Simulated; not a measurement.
# AlN, PBE: a self-consistent calculation at fixed positions

Program: an electronic-structure code (development build), plane waves with its own PAW datasets. The cell is a known structure type with other elements put in, at an estimated volume. It was generated, and needn't be a real material.

## Input

Lengths are in Å, energies in eV and positions fractional. Keys for the starting density, mixing and convergence are left out.

```yaml
crystal:
  lattice:
    - [2.848318, 0.0, 0.0]
    - [0.0, 2.848318, 0.0]
    - [0.0, 0.0, 2.848318]
  atoms:
    - { symbol: Al, position: [0.0, 0.0, 0.0] }
    - { symbol: "N", position: [0.5, 0.5, 0.5] }
kpoints:
  mp_grid: { grid: [6, 6, 6], shift: [0.0, 0.0, 0.0] }
magnetization:
  spin_polarized: false
scf:
  occupations: { method: fermi_dirac }
  lower_state_search: "off"
hamiltonian:
  pseudopotentials: { kind: paw }
  xc: pbe
basis:
  ecutwfc: 420
```

## Result

- Free energy: -920.2221 eV per cell, -460.1111 eV per atom (its zero depends on the PAW datasets)
- Energy extrapolated to zero smearing: -920.2062 eV per cell
- Valence electrons: 8
- k-points at the start of the run: 20
- Spin: not polarised

Electrons near each atom are the smooth valence density's integral over a sphere (radii in Å: Al 1.40, N 1.02). The spheres may overlap, only waves up to 11 Å⁻¹ are summed, and the values aren't ionic charges.

| Atom | Electrons |
|---|---|
| Al 1 | 1.87 |
| N 2 | 4.62 |

Long-wave Fourier components of the smooth valence density, as its integral over the cell times exp(-iG·r), in electrons:

| h k l | d, Å | Re | Im |
|---|---|---|---|
| 0 0 1 | 2.848 | -2.98 | 0.00 |
| 0 1 0 | 2.848 | -2.98 | 0.00 |
| 1 0 0 | 2.848 | -2.98 | 0.00 |
| 0 1 1 | 2.014 | 1.90 | 0.00 |
| 0 1 -1 | 2.014 | 1.90 | 0.00 |
| 1 0 1 | 2.014 | 1.90 | 0.00 |
| 1 0 -1 | 2.014 | 1.90 | 0.00 |
| 1 1 0 | 2.014 | 1.90 | 0.00 |
| 1 -1 0 | 2.014 | 1.90 | 0.00 |
| 1 1 1 | 1.645 | -1.37 | 0.00 |
| 1 1 -1 | 1.645 | -1.37 | 0.00 |
| 1 -1 1 | 1.645 | -1.37 | 0.00 |
| 1 -1 -1 | 1.645 | -1.37 | 0.00 |
| 0 0 2 | 1.424 | 0.71 | 0.00 |

This state isn't known to be the ground state.
